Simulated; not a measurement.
# Li3BrO, r2SCANh: a self-consistent calculation at fixed positions

Program: an electronic-structure code (development build), plane waves with its own PAW datasets. The cell matches entry 7223666 of the Crystallography Open Database, at 1.001 times its volume per atom.

## Input

Lengths are in Å, energies in eV and positions fractional. Keys for the starting density, mixing and convergence are left out.

```yaml
crystal:
  lattice:
    - [4.057898, 0.0, 0.0]
    - [0.0, 4.057898, 0.0]
    - [0.0, 0.0, 4.057898]
  atoms:
    - { symbol: Li, position: [0.5, 0.0, 0.0] }
    - { symbol: Li, position: [0.0, 0.5, 0.0] }
    - { symbol: Li, position: [0.0, 0.0, 0.5] }
    - { symbol: Br, position: [0.5, 0.5, 0.5] }
    - { symbol: O, position: [0.0, 0.0, 0.0] }
kpoints:
  mp_grid: { grid: [3, 3, 3], shift: [0, 0, 0] }
magnetization:
  spin_polarized: false
scf:
  occupations: { method: fermi_dirac }
hamiltonian:
  pseudopotentials: { kind: paw }
  xc: r2scanh
basis:
  ecutwfc: 500
```

## Result

The hybrid ran on the mesh above. Its free energy and density were then corrected to a 5×5×5 mesh, by adding the change that an r2SCAN run showed between the two meshes.

- Free energy: -3983.0118 eV per cell, -796.6024 eV per atom (its zero depends on the PAW datasets)
- Valence electrons: 22
- k-points at the start of the run: 4
- Spin: not polarised

Electrons near each atom are the smooth valence density's integral over a sphere (radii in Å: Li 1.40, Br 1.40, O 0.95). The spheres may overlap, only waves up to 11 Å⁻¹ are summed, and the values aren't ionic charges.

| Atom | Electrons |
|---|---|
| Li 1 | 2.97 |
| Li 2 | 2.97 |
| Li 3 | 2.97 |
| Br 4 | 6.16 |
| O 5 | 5.69 |

Long-wave Fourier components of the smooth valence density, as its integral over the cell times exp(-iG·r), in electrons:

| h k l | d, Å | Re | Im |
|---|---|---|---|
| 0 0 1 | 4.058 | 3.22 | 0.00 |
| 0 1 0 | 4.058 | 3.22 | 0.00 |
| 1 0 0 | 4.058 | 3.22 | 0.00 |
| 0 1 1 | 2.869 | 5.39 | 0.00 |
| 0 1 -1 | 2.869 | 5.39 | 0.00 |
| 1 0 1 | 2.869 | 5.39 | 0.00 |
| 1 0 -1 | 2.869 | 5.39 | 0.00 |
| 1 1 0 | 2.869 | 5.39 | 0.00 |
| 1 -1 0 | 2.869 | 5.39 | 0.00 |
| 1 1 1 | 2.343 | -2.74 | 0.00 |
| 1 1 -1 | 2.343 | -2.74 | 0.00 |
| 1 -1 1 | 2.343 | -2.74 | 0.00 |
| 1 -1 -1 | 2.343 | -2.74 | 0.00 |
| 0 0 2 | 2.029 | 8.37 | 0.00 |

This state isn't known to be the ground state.
